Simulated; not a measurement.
# Cu2Bi2Ba2, HSE06: a self-consistent calculation at fixed positions

Program: an electronic-structure code (development build), plane waves with its own PAW datasets. The cell matches entry 1527798 of the Crystallography Open Database, at 1.003 times its volume per atom.

## Input

Lengths are in Å, energies in eV and positions fractional. Keys for the starting density, mixing and convergence are left out.

```yaml
crystal:
  lattice:
    - [4.730506, 0.0, 0.0]
    - [-2.365253, 4.09674231, 0.0]
    - [0.0, 0.0, 9.44699865]
  atoms:
    - { symbol: Cu, position: [0.3333, 0.6667, 0.75], spin: 1.0 }
    - { symbol: Cu, position: [0.6666, 0.3333, 0.25], spin: 1.0 }
    - { symbol: Bi, position: [0.3333, 0.6667, 0.25] }
    - { symbol: Bi, position: [0.6666, 0.3333, 0.75] }
    - { symbol: Ba, position: [0.0, 0.0, 0.0] }
    - { symbol: Ba, position: [0.0, 0.0, 0.5] }
kpoints:
  mp_grid: { grid: [3, 3, 1], shift: [0, 0, 0] }
magnetization:
  spin_polarized: true
scf:
  occupations: { method: fermi_dirac }
hamiltonian:
  pseudopotentials: { kind: paw }
  xc: hse06
basis:
  ecutwfc: 420
```

## Result

The hybrid ran on the mesh above. Its free energy and density were then corrected to a 5×5×2 mesh, by adding the change that a PBE run showed between the two meshes.

- Free energy: -49961.8825 eV per cell, -8326.9804 eV per atom (its zero depends on the PAW datasets)
- Valence electrons: 88
- k-points at the start of the run: 4
- Spin: collinear, with every site's spin moment under 0.01 μB

Electrons near each atom are the smooth valence density's integral over a sphere (radii in Å: Cu 1.40, Bi 1.40, Ba 1.40). The spheres may overlap, only waves up to 11 Å⁻¹ are summed, and the values aren't ionic charges.

| Atom | Electrons |
|---|---|
| Cu 1 | 18.41 |
| Cu 2 | 18.41 |
| Bi 3 | 13.05 |
| Bi 4 | 13.05 |
| Ba 5 | 7.39 |
| Ba 6 | 7.39 |

Long-wave Fourier components of the smooth valence density, as the integral over the cell of the density times exp(-iG·r), in electrons:

| h k l | d, Å | Re | Im |
|---|---|---|---|
| 0 0 2 | 4.723 | -44.5 | 0.00 |
| 0 1 0 | 4.097 | -16.2 | 0.00 |
| 1 0 0 | 4.097 | -16.2 | -0.01 |
| 1 -1 0 | 4.097 | -16.2 | -0.01 |
| 0 1 1 | 3.759 | -10.5 | 0.00 |
| 0 1 -1 | 3.759 | 10.5 | 0.00 |
| 1 0 1 | 3.759 | 10.5 | 0.00 |
| 1 0 -1 | 3.759 | -10.5 | 0.00 |
| 1 -1 1 | 3.759 | -10.5 | 0.00 |
| 1 -1 -1 | 3.759 | 10.5 | 0.00 |
| 0 1 2 | 3.095 | 30.2 | 0.00 |
| 0 1 -2 | 3.095 | 30.2 | 0.00 |
| 1 0 2 | 3.095 | 30.2 | 0.01 |
| 1 0 -2 | 3.095 | 30.2 | 0.01 |

This state isn't known to be the ground state.
